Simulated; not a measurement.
# IAs4O6KP, LDA: a self-consistent calculation at fixed positions

Program: an electronic-structure code (development build), plane waves with its own PAW datasets. The cell is a crystal's, with a point defect. It was generated, and needn't be a real material.

## Input

Lengths are in Å, energies in eV and positions fractional. Keys for the starting density, mixing and convergence are left out.

```yaml
crystal:
  lattice:
    - [2.679659, 4.897834, 0.089911]
    - [-2.85236, 4.997543, 0.074684]
    - [0.026436, 0.164991, 9.691483]
  atoms:
    - { symbol: I, position: [0.019524, 0.998865, 0.016232] }
    - { symbol: As, position: [0.334422, 0.377603, 0.240315] }
    - { symbol: As, position: [0.650383, 0.677654, 0.207706] }
    - { symbol: As, position: [0.348558, 0.370604, 0.771834] }
    - { symbol: As, position: [0.713431, 0.635112, 0.794996] }
    - { symbol: O, position: [0.498543, 0.559618, 0.345224] }
    - { symbol: O, position: [0.490613, 0.999888, 0.323971] }
    - { symbol: O, position: [0.001137, 0.496639, 0.309024] }
    - { symbol: O, position: [0.981658, 0.52294, 0.699093] }
    - { symbol: O, position: [0.465913, 0.056897, 0.673743] }
    - { symbol: O, position: [0.502613, 0.506934, 0.672077] }
    - { symbol: K, position: [0.025505, 0.003066, 0.507914] }
    - { symbol: P, position: [0.554625, 0.33758, 0.017321] }
kpoints:
  mp_grid: { grid: [4, 4, 2], shift: [0.0, 0.5, 0.0] }
magnetization:
  spin_polarized: false
scf:
  occupations: { method: fermi_dirac }
  lower_state_search: "off"
hamiltonian:
  pseudopotentials: { kind: paw }
  xc: lda
basis:
  ecutwfc: 420
```

## Result

- Free energy: -31997.2070 eV per cell, -2461.3236 eV per atom (its zero depends on the PAW datasets)
- Energy extrapolated to zero smearing: -31997.1595 eV per cell
- Valence electrons: 127
- k-points at the start of the run: 16
- Spin: not polarised

Electrons near each atom are the smooth valence density's integral over a sphere (radii in Å: I 1.40, As 1.40, O 0.95, K 1.40, P 1.39). The spheres may overlap, only waves up to 11 Å⁻¹ are summed, and the values aren't ionic charges.

| Atom | Electrons |
|---|---|
| I 1 | 15.18 |
| As 2 | 14.66 |
| As 3 | 14.37 |
| As 4 | 15.13 |
| As 5 | 14.94 |
| O 6 | 5.58 |
| O 7 | 5.53 |
| O 8 | 5.71 |
| O 9 | 5.91 |
| O 10 | 5.53 |
| O 11 | 5.68 |
| K 12 | 7.77 |
| P 13 | 4.64 |

Long-wave Fourier components of the smooth valence density, as its integral over the cell times exp(-iG·r), in electrons:

| h k l | d, Å | Re | Im |
|---|---|---|---|
| 0 0 1 | 9.687 | 7.19 | -1.50 |
| 1 1 0 | 4.943 | -6.64 | 0.74 |
| 0 1 0 | 4.901 | -22.9 | 0.86 |
| 0 0 2 | 4.844 | -41.2 | -1.06 |
| 1 0 0 | 4.754 | -17.4 | -1.17 |
| 1 1 1 | 4.465 | 4.82 | -1.94 |
| 0 1 1 | 4.393 | 7.55 | -3.16 |
| 0 1 -1 | 4.354 | -0.47 | 4.49 |
| 1 1 -1 | 4.344 | 11.1 | 0.88 |
| 1 0 1 | 4.305 | 3.68 | 7.11 |
| 1 0 -1 | 4.232 | 8.44 | 2.26 |
| 1 1 2 | 3.520 | 41.9 | -9.84 |
| 0 1 2 | 3.464 | 45.4 | -7.92 |
| 1 0 2 | 3.430 | 35.4 | -1.27 |

This state isn't known to be the ground state.
